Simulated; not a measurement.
# Cl12Ti4, a composed functional: a self-consistent calculation at fixed positions

Program: an electronic-structure code (development build), plane waves with its own PAW datasets. The cell is a known structure type with other elements put in, at an estimated volume. It was generated, and needn't be a real material.

## Input

Lengths are in Å, energies in eV and positions fractional. Keys for the starting density, mixing and convergence are left out.

```yaml
crystal:
  lattice:
    - [3.069316, 4.925964, 0.0]
    - [3.069316, -4.925964, 0.0]
    - [0.208593, 0.0, -11.950195]
  atoms:
    - { symbol: Cl, position: [0.982, 0.648, 0.613] }
    - { symbol: Cl, position: [0.352, 0.018, 0.887] }
    - { symbol: Cl, position: [0.018, 0.352, 0.387] }
    - { symbol: Cl, position: [0.648, 0.982, 0.113] }
    - { symbol: Ti, position: [0.025, 0.975, 0.75] }
    - { symbol: Ti, position: [0.975, 0.025, 0.25] }
    - { symbol: Cl, position: [0.687, 0.013, 0.637] }
    - { symbol: Cl, position: [0.987, 0.313, 0.863] }
    - { symbol: Cl, position: [0.313, 0.987, 0.363] }
    - { symbol: Cl, position: [0.013, 0.687, 0.137] }
    - { symbol: Ti, position: [0.309, 0.691, 0.75] }
    - { symbol: Ti, position: [0.691, 0.309, 0.25] }
    - { symbol: Cl, position: [0.347, 0.353, 0.637] }
    - { symbol: Cl, position: [0.647, 0.653, 0.863] }
    - { symbol: Cl, position: [0.653, 0.647, 0.363] }
    - { symbol: Cl, position: [0.353, 0.347, 0.137] }
kpoints:
  mp_grid: { grid: [4, 4, 2], shift: [0.0, 0.0, 0.5] }
magnetization:
  spin_polarized: false
scf:
  occupations: { method: fermi_dirac }
  lower_state_search: "off"
hamiltonian:
  pseudopotentials: { kind: paw }
  xc: { exchange: b88, correlation: lyp }
total_charge: -1
basis:
  ecutwfc: 420
```

## Result

- Free energy: -23057.2001 eV per cell, -1441.0750 eV per atom (its zero depends on the PAW datasets)
- Energy extrapolated to zero smearing: -23057.0237 eV per cell
- Valence electrons: 133
- k-points at the start of the run: 10
- Spin: not polarised

Electrons near each atom are the smooth valence density's integral over a sphere (radii in Å: Cl 1.28, Ti 1.40). The spheres may overlap, only waves up to 11 Å⁻¹ are summed, and the values aren't ionic charges.

| Atom | Electrons |
|---|---|
| Cl 1 | 6.26 |
| Cl 2 | 6.26 |
| Cl 3 | 6.26 |
| Cl 4 | 6.26 |
| Ti 5 | 10.86 |
| Ti 6 | 10.86 |
| Cl 7 | 6.26 |
| Cl 8 | 6.26 |
| Cl 9 | 6.26 |
| Cl 10 | 6.26 |
| Ti 11 | 10.86 |
| Ti 12 | 10.86 |
| Cl 13 | 6.26 |
| Cl 14 | 6.26 |
| Cl 15 | 6.26 |
| Cl 16 | 6.26 |

Long-wave Fourier components of the smooth valence density, as its integral over the cell times exp(-iG·r), in electrons:

| h k l | d, Å | Re | Im |
|---|---|---|---|
| 0 0 2 | 5.975 | -44.3 | 0.00 |
| 0 1 0 | 5.209 | 10.3 | 0.00 |
| 1 0 0 | 5.209 | 10.3 | 0.00 |
| 1 -1 0 | 4.926 | 4.83 | 0.00 |
| 0 1 1 | 4.801 | -13.9 | 0.00 |
| 1 0 1 | 4.801 | 13.9 | 0.00 |
| 0 1 -1 | 4.750 | 20.7 | 0.00 |
| 1 0 -1 | 4.750 | -20.7 | 0.00 |
| 1 -1 1 | 4.554 | -9.53 | 0.00 |
| 1 -1 -1 | 4.554 | 9.53 | 0.00 |
| 0 1 2 | 3.956 | -8.11 | 0.00 |
| 1 0 2 | 3.956 | -8.11 | 0.00 |
| 0 1 -2 | 3.898 | -10.6 | 0.00 |
| 1 0 -2 | 3.898 | -10.6 | 0.00 |

This state isn't known to be the ground state.
